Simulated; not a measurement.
# GdPt2Sc3, ωPBEh: a self-consistent calculation at fixed positions

Program: an electronic-structure code (development build), plane waves with its own PAW datasets. The cell is a known structure type with other elements put in, at an estimated volume. It was generated, and needn't be a real material.

## Input

Lengths are in Å, energies in eV and positions fractional. Keys for the starting density, mixing and convergence are left out.

```yaml
crystal:
  lattice:
    - [5.66177, 0.0, 0.0]
    - [-2.830885, 4.903241, 0.0]
    - [0.0, 0.0, 4.40361]
  atoms:
    - { symbol: Gd, position: [0.0, 0.0, 0.0] }
    - { symbol: Pt, position: [0.3333, 0.6667, 0.0] }
    - { symbol: Pt, position: [0.6666, 0.3333, 0.0] }
    - { symbol: Sc, position: [0.5, 0.0, 0.5] }
    - { symbol: Sc, position: [0.5, 0.5, 0.5] }
    - { symbol: Sc, position: [0.0, 0.5, 0.5] }
kpoints:
  mp_grid: { grid: [2, 2, 3], shift: [0, 0, 0] }
magnetization:
  spin_polarized: false
scf:
  occupations: { method: fermi_dirac }
hamiltonian:
  pseudopotentials: { kind: paw }
  xc: wpbeh
basis:
  ecutwfc: 420
```

## Result

The hybrid ran on the mesh above. Its free energy and density were then corrected to a 4×4×4 mesh, by adding the change that a PBE run showed between the two meshes.

- Free energy: -40760.7378 eV per cell, -6793.4563 eV per atom (its zero depends on the PAW datasets)
- Valence electrons: 87
- Spin: not polarised

Electrons near each atom are the smooth valence density's integral over a sphere (radii in Å: Gd 1.40, Pt 1.40, Sc 1.40). The spheres may overlap, only waves up to 11 Å⁻¹ are summed, and the values aren't ionic charges.

| Atom | Electrons |
|---|---|
| Gd 1 | 15.85 |
| Pt 2 | 17.14 |
| Pt 3 | 17.14 |
| Sc 4 | 9.79 |
| Sc 5 | 9.79 |
| Sc 6 | 9.79 |

Long-wave Fourier components of the smooth valence density, as its integral over the cell times exp(-iG·r), in electrons:

| h k l | d, Å | Re | Im |
|---|---|---|---|
| 0 1 0 | 4.903 | -9.15 | 0.00 |
| 1 0 0 | 4.903 | -9.15 | 0.00 |
| 1 -1 0 | 4.903 | -9.15 | 0.00 |
| 0 0 1 | 4.404 | 17.4 | 0.00 |
| 0 1 1 | 3.276 | 6.37 | 0.00 |
| 0 1 -1 | 3.276 | 6.37 | 0.00 |
| 1 0 1 | 3.276 | 6.37 | 0.00 |
| 1 0 -1 | 3.276 | 6.37 | 0.00 |
| 1 -1 1 | 3.276 | 6.37 | 0.00 |
| 1 -1 -1 | 3.276 | 6.37 | 0.00 |
| 1 1 0 | 2.831 | 24.9 | 0.01 |
| 1 -2 0 | 2.831 | 24.9 | 0.01 |
| 2 -1 0 | 2.831 | 24.9 | 0.01 |
| 0 2 0 | 2.452 | 15.6 | 0.00 |

This state isn't known to be the ground state.
